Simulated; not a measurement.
# P2, PBE: a self-consistent calculation at fixed positions

Program: an electronic-structure code (development build), plane waves with its own PAW datasets. The cell is a known structure type with other elements put in, at an estimated volume. It was generated, and needn't be a real material.

## Input

Lengths are in Å, energies in eV and positions fractional. Keys for the starting density, mixing and convergence are left out.

```yaml
crystal:
  lattice:
    - [1.782493, 3.087362, 0.0]
    - [-1.782493, 3.087362, 0.0]
    - [0.0, -2.058242, 3.30015]
  atoms:
    - { symbol: P, position: [0.22764, 0.22764, 0.68292] }
    - { symbol: P, position: [0.77236, 0.77236, 0.31708] }
kpoints:
  mp_grid: { grid: [6, 6, 5], shift: [0.5, 0.5, 0.5] }
magnetization:
  spin_polarized: false
scf:
  occupations: { method: fermi_dirac }
  lower_state_search: "off"
hamiltonian:
  pseudopotentials: { kind: paw }
  xc: pbe
basis:
  ecutwfc: 420
```

## Result

- Free energy: -1511.1743 eV per cell, -755.5871 eV per atom (its zero depends on the PAW datasets)
- Energy extrapolated to zero smearing: -1511.1702 eV per cell
- Valence electrons: 10
- k-points at the start of the run: 54
- Spin: not polarised

Electrons near each atom are the smooth valence density's integral over a sphere (radii in Å: P 1.39). The spheres may overlap, only waves up to 11 Å⁻¹ are summed, and the values aren't ionic charges.

| Atom | Electrons |
|---|---|
| P 1 | 4.43 |
| P 2 | 4.43 |

Long-wave Fourier components of the smooth valence density, as its integral over the cell times exp(-iG·r), in electrons:

| h k l | d, Å | Re | Im |
|---|---|---|---|
| 0 0 1 | 3.300 | -1.64 | 0.00 |
| 1 1 -1 | 2.947 | 0.47 | 0.00 |
| 0 1 0 | 2.947 | 0.46 | 0.00 |
| 1 0 0 | 2.947 | 0.46 | 0.00 |
| 1 1 0 | 2.620 | -2.35 | 0.00 |
| 0 1 -1 | 2.620 | -2.34 | 0.00 |
| 1 0 -1 | 2.620 | -2.34 | 0.00 |
| 1 1 -2 | 1.931 | 0.34 | 0.00 |
| 1 0 1 | 1.931 | 0.34 | 0.00 |
| 0 1 1 | 1.931 | 0.34 | 0.00 |
| 2 1 -1 | 1.782 | 0.10 | 0.00 |
| 1 2 -1 | 1.782 | 0.10 | 0.00 |
| 1 -1 0 | 1.782 | 0.11 | 0.00 |
| 0 1 -2 | 1.667 | -0.11 | 0.00 |

This state isn't known to be the ground state.
